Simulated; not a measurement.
# Ru4Se8, a composed functional: a self-consistent calculation at fixed positions

Program: an electronic-structure code (development build), plane waves with its own PAW datasets. The cell is a known structure type with other elements put in, at an estimated volume. It was generated, and needn't be a real material.

## Input

Lengths are in Å, energies in eV and positions fractional. Keys for the starting density, mixing and convergence are left out.

```yaml
crystal:
  lattice:
    - [5.845288, 0.0, 0.0]
    - [0.0, 5.845288, 0.0]
    - [0.0, 0.0, 5.845288]
  atoms:
    - { symbol: Ru, position: [0.0, 0.0, 0.0] }
    - { symbol: Ru, position: [0.5, 0.0, 0.5] }
    - { symbol: Ru, position: [0.5, 0.5, 0.0] }
    - { symbol: Ru, position: [0.0, 0.5, 0.5] }
    - { symbol: Se, position: [0.38831, 0.38831, 0.38831] }
    - { symbol: Se, position: [0.11169, 0.61169, 0.88831] }
    - { symbol: Se, position: [0.88831, 0.11169, 0.61169] }
    - { symbol: Se, position: [0.61169, 0.88831, 0.11169] }
    - { symbol: Se, position: [0.61169, 0.61169, 0.61169] }
    - { symbol: Se, position: [0.88831, 0.38831, 0.11169] }
    - { symbol: Se, position: [0.11169, 0.88831, 0.38831] }
    - { symbol: Se, position: [0.38831, 0.11169, 0.88831] }
kpoints:
  mp_grid: { grid: [3, 3, 3], shift: [0.5, 0.5, 0.5] }
magnetization:
  spin_polarized: false
scf:
  occupations: { method: cold, width: 0.0268 }
  lower_state_search: "off"
hamiltonian:
  pseudopotentials: { kind: paw }
  xc:
    exchange: { pbe: { weight: 1.0, kappa: 1.239, mu: 0.1319 } }
    correlation: { pbe: { weight: 1.0, beta: 0.0673 } }
basis:
  ecutwfc: 420
```

## Result

- Free energy: -66662.6500 eV per cell, -5555.2208 eV per atom (its zero depends on the PAW datasets)
- Energy extrapolated to zero smearing: -66662.6500 eV per cell
- Valence electrons: 192
- k-points at the start of the run: 4
- Spin: not polarised

Electrons near each atom are the smooth valence density's integral over a sphere (radii in Å: Ru 1.40, Se 1.40). The spheres may overlap, only waves up to 11 Å⁻¹ are summed, and the values aren't ionic charges.

| Atom | Electrons |
|---|---|
| Ru 1 | 15.49 |
| Ru 2 | 15.49 |
| Ru 3 | 15.49 |
| Ru 4 | 15.49 |
| Se 5 | 15.38 |
| Se 6 | 15.38 |
| Se 7 | 15.38 |
| Se 8 | 15.38 |
| Se 9 | 15.38 |
| Se 10 | 15.38 |
| Se 11 | 15.38 |
| Se 12 | 15.38 |

Long-wave Fourier components of the smooth valence density, as its integral over the cell times exp(-iG·r), in electrons:

| h k l | d, Å | Re | Im |
|---|---|---|---|
| 1 1 1 | 3.375 | 1.46 | 0.00 |
| 1 1 -1 | 3.375 | 1.46 | 0.00 |
| 1 -1 1 | 3.375 | 1.46 | 0.00 |
| 1 -1 -1 | 3.375 | 1.46 | 0.00 |
| 0 0 2 | 2.923 | 52.0 | 0.00 |
| 0 2 0 | 2.923 | 52.0 | 0.00 |
| 2 0 0 | 2.923 | 52.0 | 0.00 |
| 0 2 1 | 2.614 | 49.9 | 0.00 |
| 0 2 -1 | 2.614 | -49.9 | 0.00 |
| 1 0 2 | 2.614 | 49.9 | 0.00 |
| 1 0 -2 | 2.614 | -49.9 | 0.00 |
| 2 1 0 | 2.614 | 49.9 | 0.00 |
| 2 -1 0 | 2.614 | -49.9 | 0.00 |
| 1 2 1 | 2.386 | -35.6 | 0.00 |

This state isn't known to be the ground state.
